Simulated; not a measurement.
# Tl6Se4Al2S4, r2SCAN: a self-consistent calculation at fixed positions

Program: an electronic-structure code (development build), plane waves with its own PAW datasets. The cell is a stack of two films. It was generated, and needn't be a real material.

## Input

Lengths are in Å, energies in eV and positions fractional. Keys for the starting density, mixing and convergence are left out.

```yaml
crystal:
  lattice:
    - [6.28671, -0.058001, -0.129475]
    - [-2.07892, -5.862968, 0.050868]
    - [-0.228631, -0.013121, 11.306674]
  atoms:
    - { symbol: Tl, position: [0.668121, 0.404469, 0.102358] }
    - { symbol: Tl, position: [0.874793, 0.24021, 0.326615] }
    - { symbol: Se, position: [0.119187, 0.257442, 0.06605] }
    - { symbol: Se, position: [0.000116, 0.709442, 0.317219] }
    - { symbol: Se, position: [0.375757, 0.368191, 0.366342] }
    - { symbol: Se, position: [0.572799, 0.918806, 0.157841] }
    - { symbol: Al, position: [0.4103, 0.742281, 0.306113] }
    - { symbol: Al, position: [0.17202, 0.954433, 0.120559] }
    - { symbol: Tl, position: [0.915115, 0.331961, 0.873592] }
    - { symbol: Tl, position: [0.496515, 0.862189, 0.867412] }
    - { symbol: Tl, position: [0.171159, 0.086205, 0.656778] }
    - { symbol: Tl, position: [0.671783, 0.582396, 0.660991] }
    - { symbol: S, position: [0.127619, 0.507512, 0.595752] }
    - { symbol: S, position: [0.97609, 0.766473, 0.854179] }
    - { symbol: S, position: [0.64936, 0.097005, 0.697206] }
    - { symbol: S, position: [0.365932, 0.408104, 0.885297] }
kpoints:
  mp_grid: { grid: [3, 3, 2], shift: [0.5, 0.0, 0.0] }
magnetization:
  spin_polarized: false
scf:
  occupations: { method: gaussian, width: 0.0138 }
  lower_state_search: "off"
hamiltonian:
  pseudopotentials: { kind: paw }
  xc: r2scan
basis:
  ecutwfc: 500
```

## Result

- Free energy: -95368.0864 eV per cell, -5960.5054 eV per atom (its zero depends on the PAW datasets)
- Energy extrapolated to zero smearing: -95368.0855 eV per cell
- Valence electrons: 172
- k-points at the start of the run: 10
- Spin: not polarised

Electrons near each atom are the smooth valence density's integral over a sphere (radii in Å: Tl 1.40, Se 1.40, Al 1.40, S 1.32). The spheres may overlap, only waves up to 11 Å⁻¹ are summed, and the values aren't ionic charges.

| Atom | Electrons |
|---|---|
| Tl 1 | 11.23 |
| Tl 2 | 11.26 |
| Se 3 | 15.27 |
| Se 4 | 14.99 |
| Se 5 | 14.98 |
| Se 6 | 15.26 |
| Al 7 | 2.35 |
| Al 8 | 2.14 |
| Tl 9 | 11.34 |
| Tl 10 | 11.30 |
| Tl 11 | 11.18 |
| Tl 12 | 11.18 |
| S 13 | 5.05 |
| S 14 | 5.19 |
| S 15 | 5.26 |
| S 16 | 5.25 |

Long-wave Fourier components of the smooth valence density, as its integral over the cell times exp(-iG·r), in electrons:

| h k l | d, Å | Re | Im |
|---|---|---|---|
| 0 0 1 | 11.300 | 15.8 | -12.0 |
| 1 0 0 | 5.941 | 4.09 | 3.46 |
| 0 1 0 | 5.882 | -11.1 | -20.2 |
| 0 0 2 | 5.650 | -24.0 | 2.95 |
| 1 0 -1 | 5.342 | -5.62 | 9.56 |
| 0 1 1 | 5.224 | 3.75 | -3.14 |
| 0 1 -1 | 5.211 | 13.7 | -10.6 |
| 1 0 1 | 5.179 | -4.78 | 5.29 |
| 1 -1 0 | 5.089 | 3.12 | 8.67 |
| 1 -1 -1 | 4.701 | -13.7 | 14.2 |
| 1 -1 1 | 4.581 | -11.2 | 21.4 |
| 1 0 -2 | 4.173 | -4.84 | -24.0 |
| 0 1 2 | 4.080 | -12.2 | -29.8 |
| 0 1 -2 | 4.069 | -5.05 | -1.33 |

This state isn't known to be the ground state.
